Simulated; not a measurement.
# BrGa2Pd, a composed functional with spin-orbit coupling: a self-consistent calculation at fixed positions

Program: an electronic-structure code (development build), plane waves with its own PAW datasets. The cell is a known structure type with other elements put in, then strained and with its atoms displaced. It was generated, and needn't be a real material.

## Input

Lengths are in Å, energies in eV and positions fractional. Keys for the starting density, mixing and convergence are left out.

```yaml
crystal:
  lattice:
    - [0.035826, 3.362624, 3.306363]
    - [3.311816, 0.134593, 3.207597]
    - [3.349925, 3.301966, 0.096483]
  atoms:
    - { symbol: Br, position: [0.958101, 0.054735, 0.967986] }
    - { symbol: Ga, position: [0.328488, 0.228049, 0.190921] }
    - { symbol: Ga, position: [0.67193, 0.720803, 0.802698] }
    - { symbol: Pd, position: [0.439189, 0.523723, 0.562276] }
kpoints:
  mp_grid: { grid: [3, 3, 3], shift: [0, 0, 0] }
magnetization:
  noncollinear: true
  spin_orbit: true
scf:
  occupations: { method: fermi_dirac }
hamiltonian:
  pseudopotentials: { kind: paw_fr }
  xc: { exchange: pbe, correlation: pbe, exx: { coeff: 0.103 } }
basis:
  ecutwfc: 420
```

## Result

The hybrid ran on the mesh above. Its free energy and density were then corrected to a 5×5×5 mesh, by adding the change that a PBE run showed between the two meshes.

- Free energy: -17322.5449 eV per cell, -4330.6362 eV per atom (its zero depends on the PAW datasets)
- Valence electrons: 51
- k-points at the start of the run: 14
- Spin: spinor wavefunctions, with every site's spin moment under 0.01 μB

Electrons near each atom are the smooth valence density's integral over a sphere (radii in Å: Br 1.40, Ga 1.40, Pd 1.40). The spheres may overlap, only waves up to 11 Å⁻¹ are summed, and the values aren't ionic charges.

| Atom | Electrons |
|---|---|
| Br 1 | 6.28 |
| Ga 2 | 12.17 |
| Ga 3 | 12.02 |
| Pd 4 | 17.39 |

Long-wave Fourier components of the smooth valence density, as its integral over the cell times exp(-iG·r), in electrons:

| h k l | d, Å | Re | Im |
|---|---|---|---|
| 1 1 1 | 3.869 | -6.34 | 3.28 |
| 1 0 0 | 3.814 | -18.4 | -4.06 |
| 0 0 1 | 3.716 | -1.75 | 6.06 |
| 0 1 0 | 3.660 | -10.1 | 0.68 |
| 0 1 1 | 3.312 | -3.71 | -10.2 |
| 1 0 1 | 3.260 | -3.38 | 0.96 |
| 1 1 0 | 3.204 | -0.98 | -0.02 |
| 2 1 1 | 2.357 | 22.7 | 4.84 |
| 1 1 2 | 2.350 | 24.3 | -1.30 |
| 1 0 -1 | 2.305 | 18.1 | 6.18 |
| 1 2 1 | 2.301 | 24.2 | 1.93 |
| 1 -1 0 | 2.298 | 22.5 | 3.24 |
| 0 1 -1 | 2.219 | 23.2 | 3.32 |
| 2 1 2 | 2.011 | -10.8 | 0.89 |

This state isn't known to be the ground state.
